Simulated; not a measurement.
# Al2Hg2, PBEsol: a self-consistent calculation at fixed positions

Program: an electronic-structure code (development build), plane waves with its own PAW datasets. The cell is a known structure type with other elements put in, then strained and with its atoms displaced. It was generated, and needn't be a real material.

## Input

Lengths are in Å, energies in eV and positions fractional. Keys for the starting density, mixing and convergence are left out.

```yaml
crystal:
  lattice:
    - [3.22502, 0.013354, -0.04854]
    - [-1.600945, 2.847594, 0.109615]
    - [-1.754847, 1.241548, 9.680108]
  atoms:
    - { symbol: Al, position: [0.415152, 0.640471, 0.135054] }
    - { symbol: Al, position: [0.692133, 0.347924, 0.872518] }
    - { symbol: Hg, position: [0.73022, 0.124128, 0.635648] }
    - { symbol: Hg, position: [0.162373, 0.925178, 0.387359] }
kpoints:
  mp_grid: { grid: [6, 6, 2], shift: [0.0, 0.5, 0.0] }
magnetization:
  spin_polarized: false
scf:
  occupations: { method: fermi_dirac }
  lower_state_search: "off"
hamiltonian:
  pseudopotentials: { kind: paw }
  xc: pbesol
basis:
  ecutwfc: 420
```

## Result

- Free energy: -28384.3693 eV per cell, -7096.0923 eV per atom (its zero depends on the PAW datasets)
- Energy extrapolated to zero smearing: -28384.3419 eV per cell
- Valence electrons: 46
- k-points at the start of the run: 36
- Spin: not polarised

Electrons near each atom are the smooth valence density's integral over a sphere (radii in Å: Al 1.40, Hg 1.40). The spheres may overlap, only waves up to 11 Å⁻¹ are summed, and the values aren't ionic charges.

| Atom | Electrons |
|---|---|
| Al 1 | 1.72 |
| Al 2 | 1.79 |
| Hg 3 | 18.64 |
| Hg 4 | 18.59 |

Long-wave Fourier components of the smooth valence density, as its integral over the cell times exp(-iG·r), in electrons:

| h k l | d, Å | Re | Im |
|---|---|---|---|
| 0 0 1 | 9.611 | -23.5 | 1.87 |
| 0 0 2 | 4.805 | 0.13 | -0.03 |
| 0 0 3 | 3.204 | 17.0 | -3.90 |
| 0 1 1 | 2.829 | -3.70 | 0.88 |
| 0 1 0 | 2.820 | 18.6 | -2.99 |
| 1 0 0 | 2.805 | 4.34 | 1.78 |
| 1 -1 -1 | 2.797 | 18.0 | 11.9 |
| 1 0 -1 | 2.764 | 11.5 | 4.97 |
| 1 -1 0 | 2.715 | -8.16 | -4.29 |
| 1 -1 -2 | 2.657 | -16.8 | -12.1 |
| 1 0 1 | 2.627 | -18.1 | -4.72 |
| 0 1 2 | 2.619 | -11.8 | 3.78 |
| 0 1 -1 | 2.597 | -21.7 | 1.76 |
| 1 0 -2 | 2.528 | -18.1 | -9.65 |

This state isn't known to be the ground state.
